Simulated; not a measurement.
# Ga6H6Sr3, r2SCAN: a self-consistent calculation at fixed positions

Program: an electronic-structure code (development build), plane waves with its own PAW datasets. The cell is a slab in vacuum. It was generated, and needn't be a real material.

## Input

Lengths are in Å, energies in eV and positions fractional. Keys for the starting density, mixing and convergence are left out.

```yaml
crystal:
  lattice:
    - [4.520471, 0.0, 0.0]
    - [0.067163, -4.508774, 0.0]
    - [0.0, 0.0, 27.68404122]
  atoms:
    - { symbol: Ga, position: [0.746042, 0.587879, 0.41413627] }
    - { symbol: Ga, position: [0.249992, 0.506808, 0.55291324] }
    - { symbol: Ga, position: [0.746704, 0.558593, 0.6929639] }
    - { symbol: Ga, position: [0.759065, 0.500494, 0.3070361] }
    - { symbol: Ga, position: [0.213892, 0.514442, 0.45576447] }
    - { symbol: Ga, position: [0.737646, 0.517622, 0.60360085] }
    - { symbol: H, position: [0.705853, 0.902407, 0.41670101] }
    - { symbol: H, position: [0.260807, 0.906824, 0.5444051] }
    - { symbol: H, position: [0.736413, 0.877119, 0.68780681] }
    - { symbol: H, position: [0.715384, 0.066452, 0.31785424] }
    - { symbol: H, position: [0.273634, 0.074439, 0.46621746] }
    - { symbol: H, position: [0.736396, 0.099403, 0.60135552] }
    - { symbol: Sr, position: [0.258059, 0.012095, 0.36877057] }
    - { symbol: Sr, position: [0.736739, 0.97361, 0.4940503] }
    - { symbol: Sr, position: [0.243529, 0.037603, 0.63614756] }
kpoints:
  mp_grid: { grid: [4, 4, 1], shift: [0.5, 0.5, 0.0] }
magnetization:
  spin_polarized: false
scf:
  occupations: { method: cold, width: 0.0117 }
  lower_state_search: "off"
hamiltonian:
  pseudopotentials: { kind: paw }
  xc: r2scan
efield:
  axis: 3
  dipole_correction: true
basis:
  ecutwfc: 500
```

## Result

- Free energy: -33503.6910 eV per cell, -2233.5794 eV per atom (its zero depends on the PAW datasets)
- Energy extrapolated to zero smearing: -33503.6907 eV per cell
- Valence electrons: 114
- k-points at the start of the run: 8
- Spin: not polarised

Electrons near each atom are the smooth valence density's integral over a sphere (radii in Å: Ga 1.40, H 0.66, Sr 1.40). The spheres may overlap, only waves up to 11 Å⁻¹ are summed, and the values aren't ionic charges.

| Atom | Electrons |
|---|---|
| Ga 1 | 12.49 |
| Ga 2 | 12.06 |
| Ga 3 | 12.13 |
| Ga 4 | 11.65 |
| Ga 5 | 12.09 |
| Ga 6 | 12.11 |
| H 7 | 0.81 |
| H 8 | 0.65 |
| H 9 | 0.76 |
| H 10 | 0.61 |
| H 11 | 0.64 |
| H 12 | 0.65 |
| Sr 13 | 8.01 |
| Sr 14 | 8.09 |
| Sr 15 | 8.02 |

Long-wave Fourier components of the smooth valence density, as its integral over the cell times exp(-iG·r), in electrons:

| h k l | d, Å | Re | Im |
|---|---|---|---|
| 0 0 1 | 27.684 | -82.5 | 1.88 |
| 0 0 2 | 13.842 | 19.6 | -1.60 |
| 0 0 3 | 9.228 | 18.2 | -1.28 |
| 0 0 4 | 6.921 | -13.7 | 5.29 |
| 0 0 5 | 5.537 | -1.98 | -8.31 |
| 0 0 6 | 4.614 | -1.65 | 8.95 |
| 1 0 0 | 4.520 | 0.30 | 17.2 |
| 0 1 0 | 4.509 | -38.6 | 11.6 |
| 1 0 1 | 4.461 | -0.40 | -4.57 |
| 1 0 -1 | 4.461 | -0.34 | -2.30 |
| 0 1 1 | 4.450 | 25.2 | -10.5 |
| 0 1 -1 | 4.450 | 26.8 | -6.50 |
| 1 0 2 | 4.297 | -0.08 | -18.3 |
| 1 0 -2 | 4.297 | 1.42 | -21.2 |

This state isn't known to be the ground state.
